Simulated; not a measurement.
# In2ZnSe4, Hartree-Fock: a self-consistent calculation at fixed positions

Program: an electronic-structure code (development build), plane waves with its own PAW datasets. The cell is a known structure type with other elements put in, at an estimated volume. It was generated, and needn't be a real material.

## Input

Lengths are in Å, energies in eV and positions fractional. Keys for the starting density, mixing and convergence are left out.

```yaml
crystal:
  lattice:
    - [0.0, 5.780741, 0.0]
    - [5.780741, 0.0, 0.0]
    - [2.89037, 2.89037, -5.778852]
  atoms:
    - { symbol: In, position: [0.5, 0.5, 0.0] }
    - { symbol: In, position: [0.75, 0.25, 0.5] }
    - { symbol: Zn, position: [0.0, 0.0, 0.0] }
    - { symbol: Se, position: [0.375, 0.375, 0.75] }
    - { symbol: Se, position: [0.625, 0.125, 0.25] }
    - { symbol: Se, position: [0.875, 0.875, 0.75] }
    - { symbol: Se, position: [0.125, 0.625, 0.25] }
kpoints:
  mp_grid: { grid: [2, 2, 2], shift: [0, 0, 0] }
magnetization:
  spin_polarized: false
scf:
  occupations: { method: gaussian, width: 0.0298 }
hamiltonian:
  pseudopotentials: { kind: paw }
  xc: hf
basis:
  ecutwfc: 420
```

## Result

The hybrid ran on the mesh above. Its free energy and density were then corrected to a 4×4×3 mesh, by adding the change that a PBE run showed between the two meshes.

- Free energy: -36084.3573 eV per cell, -5154.9082 eV per atom (its zero depends on the PAW datasets)
- Valence electrons: 102
- k-points at the start of the run: 4
- Spin: not polarised

Electrons near each atom are the smooth valence density's integral over a sphere (radii in Å: In 1.40, Zn 1.40, Se 1.40). The spheres may overlap, only waves up to 11 Å⁻¹ are summed, and the values aren't ionic charges.

| Atom | Electrons |
|---|---|
| In 1 | 11.51 |
| In 2 | 11.50 |
| Zn 3 | 11.09 |
| Se 4 | 15.20 |
| Se 5 | 15.20 |
| Se 6 | 15.20 |
| Se 7 | 15.20 |

Long-wave Fourier components of the smooth valence density, as its integral over the cell times exp(-iG·r), in electrons:

| h k l | d, Å | Re | Im |
|---|---|---|---|
| 0 0 1 | 5.779 | 10.5 | 0.00 |
| 0 1 0 | 5.170 | -0.02 | -10.2 |
| 0 1 1 | 5.170 | -0.02 | 10.2 |
| 1 0 0 | 5.170 | -0.02 | 10.2 |
| 1 0 1 | 5.170 | -0.02 | -10.2 |
| 1 1 1 | 4.088 | 9.41 | 0.00 |
| 1 -1 0 | 4.088 | 9.41 | 0.00 |
| 1 1 0 | 3.337 | 25.2 | 46.8 |
| 1 1 2 | 3.337 | 25.2 | -46.8 |
| 1 -1 1 | 3.337 | 25.2 | 46.8 |
| 1 -1 -1 | 3.337 | 25.2 | -46.8 |
| 0 1 2 | 3.206 | 0.84 | -7.72 |
| 0 1 -1 | 3.206 | 0.84 | 7.72 |
| 1 0 2 | 3.206 | 0.84 | 7.72 |

This state isn't known to be the ground state.
